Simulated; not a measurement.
# Sb2F6, r2SCAN: a self-consistent calculation at fixed positions

Program: an electronic-structure code (development build), plane waves with its own PAW datasets. The cell is strained, with displaced atoms. It was generated, and needn't be a real material.

## Input

Lengths are in Å, energies in eV and positions fractional. Keys for the starting density, mixing and convergence are left out.

```yaml
crystal:
  lattice:
    - [2.398042, 3.671294, -0.06765]
    - [2.45129, -3.706626, 0.052339]
    - [0.022456, 0.116773, -7.135492]
  atoms:
    - { symbol: Sb, position: [0.207389, 0.77979, 0.74818] }
    - { symbol: Sb, position: [0.8016, 0.211933, 0.25267] }
    - { symbol: F, position: [0.612544, 0.70069, 0.753442] }
    - { symbol: F, position: [0.711423, 0.60777, 0.248391] }
    - { symbol: F, position: [0.031916, 0.444801, 0.93318] }
    - { symbol: F, position: [0.039058, 0.438665, 0.563747] }
    - { symbol: F, position: [0.448976, 0.047556, 0.073846] }
    - { symbol: F, position: [0.445873, 0.035524, 0.424547] }
kpoints:
  mp_grid: { grid: [5, 5, 3], shift: [0.5, 0.0, 0.5] }
magnetization:
  spin_polarized: false
scf:
  occupations: { method: fermi_dirac }
  lower_state_search: "off"
hamiltonian:
  pseudopotentials: { kind: paw }
  xc: r2scan
basis:
  ecutwfc: 500
```

## Result

- Free energy: -17859.0371 eV per cell, -2232.3796 eV per atom (its zero depends on the PAW datasets)
- Energy extrapolated to zero smearing: -17859.0371 eV per cell
- Valence electrons: 72
- k-points at the start of the run: 38
- Spin: not polarised

Electrons near each atom are the smooth valence density's integral over a sphere (radii in Å: Sb 1.40, F 0.96). The spheres may overlap, only waves up to 11 Å⁻¹ are summed, and the values aren't ionic charges.

| Atom | Electrons |
|---|---|
| Sb 1 | 13.37 |
| Sb 2 | 13.42 |
| F 3 | 6.77 |
| F 4 | 6.77 |
| F 5 | 6.78 |
| F 6 | 6.79 |
| F 7 | 6.77 |
| F 8 | 6.80 |

Long-wave Fourier components of the smooth valence density, as the integral over the cell of the density times exp(-iG·r), in electrons:

| h k l | d, Å | Re | Im |
|---|---|---|---|
| 0 0 1 | 7.133 | -0.14 | -0.76 |
| 0 1 0 | 4.079 | -1.71 | 2.14 |
| 1 0 0 | 4.024 | 0.39 | 2.95 |
| 1 -1 0 | 3.687 | -27.3 | 0.41 |
| 0 0 2 | 3.566 | -16.5 | 0.45 |
| 0 1 -1 | 3.560 | 20.5 | 7.14 |
| 1 0 1 | 3.541 | 19.6 | 6.34 |
| 0 1 1 | 3.522 | -20.9 | -7.07 |
| 1 0 -1 | 3.470 | -19.9 | -5.44 |
| 1 -1 1 | 3.320 | -2.33 | -0.35 |
| 1 -1 -1 | 3.233 | 2.94 | -0.94 |
| 0 1 -2 | 2.702 | 1.37 | -12.2 |
| 1 0 2 | 2.701 | 0.80 | -11.6 |
| 0 1 2 | 2.668 | 1.20 | -12.2 |

This state isn't known to be the ground state.
